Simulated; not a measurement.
# CrIr2Li, a composed functional: a self-consistent calculation at fixed positions

Program: an electronic-structure code (development build), plane waves with its own PAW datasets. The cell is a known structure type with other elements put in, at an estimated volume. It was generated, and needn't be a real material.

## Input

Lengths are in Å, energies in eV and positions fractional. Keys for the starting density, mixing and convergence are left out.

```yaml
crystal:
  lattice:
    - [1.606925, 2.783273, 0.0]
    - [-1.606925, 2.783273, 0.0]
    - [0.0, 0.0, 5.5982]
  atoms:
    - { symbol: Cr, position: [0.0, 0.0, 0.0] }
    - { symbol: Ir, position: [0.3333, 0.3334, 0.2247] }
    - { symbol: Ir, position: [0.6667, 0.6666, 0.7753] }
    - { symbol: Li, position: [0.0, 0.0, 0.5] }
kpoints:
  mp_grid: { grid: [4, 4, 2], shift: [0, 0, 0] }
magnetization:
  spin_polarized: false
scf:
  occupations: { method: methfessel_paxton, width: 0.0201 }
hamiltonian:
  pseudopotentials: { kind: paw }
  xc:
    exchange: pbe
    correlation: pbe
    exx: { coeff: 0.179, omega: 0.271 }
basis:
  ecutwfc: 420
```

## Result

The hybrid ran on the mesh above. Its free energy and density were then corrected to a 6×6×3 mesh, by adding the change that a PBE run showed between the two meshes.

- Free energy: -27450.7498 eV per cell, -6862.6874 eV per atom (its zero depends on the PAW datasets)
- Valence electrons: 51
- k-points at the start of the run: 14
- Spin: not polarised

Electrons near each atom are the smooth valence density's integral over a sphere (radii in Å: Cr 1.40, Ir 1.40, Li 1.40). The spheres may overlap, only waves up to 11 Å⁻¹ are summed, and the values aren't ionic charges.

| Atom | Electrons |
|---|---|
| Cr 1 | 15.36 |
| Ir 2 | 16.41 |
| Ir 3 | 16.41 |
| Li 4 | 3.95 |

Long-wave Fourier components of the smooth valence density, as its integral over the cell times exp(-iG·r), in electrons:

| h k l | d, Å | Re | Im |
|---|---|---|---|
| 0 0 1 | 5.598 | 14.3 | 0.00 |
| 0 0 2 | 2.799 | -6.83 | 0.00 |
| 0 1 0 | 2.783 | 1.52 | 0.00 |
| 1 0 0 | 2.783 | 1.53 | 0.00 |
| 1 1 0 | 2.783 | 1.53 | 0.00 |
| 0 1 1 | 2.492 | -8.65 | 0.00 |
| 0 1 -1 | 2.492 | 18.9 | 0.00 |
| 1 0 1 | 2.492 | -8.67 | 0.00 |
| 1 0 -1 | 2.492 | 18.9 | 0.00 |
| 1 1 1 | 2.492 | 18.9 | 0.00 |
| 1 1 -1 | 2.492 | -8.67 | 0.00 |
| 0 1 2 | 1.974 | 10.0 | 0.00 |
| 0 1 -2 | 1.974 | 16.2 | 0.00 |
| 1 0 2 | 1.974 | 10.0 | 0.00 |

This state isn't known to be the ground state.
